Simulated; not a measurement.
# Zr2Si4, r2SCAN: a self-consistent calculation at fixed positions

Program: an electronic-structure code (development build), plane waves with its own PAW datasets. The cell is a known structure type with other elements put in, then strained and with its atoms displaced. It was generated, and needn't be a real material.

## Input

Lengths are in Å, energies in eV and positions fractional. Keys for the starting density, mixing and convergence are left out.

```yaml
crystal:
  lattice:
    - [3.710719, -0.059961, 0.017711]
    - [-0.059961, 3.712357, -0.01265]
    - [0.0399, -0.028498, 8.451452]
  atoms:
    - { symbol: Zr, position: [0.016189, 0.514843, 0.276073] }
    - { symbol: Zr, position: [0.503921, 0.989115, 0.720717] }
    - { symbol: Si, position: [0.993303, 0.467563, 0.616583] }
    - { symbol: Si, position: [0.488782, 0.967323, 0.376092] }
    - { symbol: Si, position: [0.006985, 0.98783, 0.007844] }
    - { symbol: Si, position: [0.49489, 0.504264, 0.998203] }
kpoints:
  mp_grid: { grid: [5, 5, 2], shift: [0.5, 0.5, 0.5] }
magnetization:
  spin_polarized: false
scf:
  occupations: { method: fermi_dirac }
  lower_state_search: "off"
hamiltonian:
  pseudopotentials: { kind: paw }
  xc: r2scan
basis:
  ecutwfc: 500
```

## Result

- Free energy: -10947.4017 eV per cell, -1824.5669 eV per atom (its zero depends on the PAW datasets)
- Energy extrapolated to zero smearing: -10947.3263 eV per cell
- Valence electrons: 40
- k-points at the start of the run: 25
- Spin: not polarised

Electrons near each atom are the smooth valence density's integral over a sphere (radii in Å: Zr 1.40, Si 1.40). The spheres may overlap, only waves up to 11 Å⁻¹ are summed, and the values aren't ionic charges.

| Atom | Electrons |
|---|---|
| Zr 1 | 10.05 |
| Zr 2 | 9.98 |
| Si 3 | 3.27 |
| Si 4 | 3.30 |
| Si 5 | 3.27 |
| Si 6 | 3.27 |

Long-wave Fourier components of the smooth valence density, as its integral over the cell times exp(-iG·r), in electrons:

| h k l | d, Å | Re | Im |
|---|---|---|---|
| 0 0 1 | 8.451 | -1.92 | -0.29 |
| 0 0 2 | 4.226 | -10.9 | -0.46 |
| 0 1 0 | 3.711 | -0.02 | 1.39 |
| 1 0 0 | 3.709 | -0.01 | -0.77 |
| 1 0 1 | 3.408 | -0.90 | -11.3 |
| 0 1 -1 | 3.406 | -0.73 | -11.1 |
| 0 1 1 | 3.390 | 0.54 | 11.1 |
| 1 0 -1 | 3.385 | 1.07 | 11.2 |
| 0 0 3 | 2.817 | 8.27 | 0.16 |
| 1 0 2 | 2.800 | 0.37 | 2.17 |
| 0 1 -2 | 2.797 | 0.43 | 1.34 |
| 0 1 2 | 2.779 | -0.44 | -2.83 |
| 1 0 -2 | 2.775 | -0.34 | -1.52 |
| 1 -1 0 | 2.667 | -9.93 | 0.67 |

This state isn't known to be the ground state.
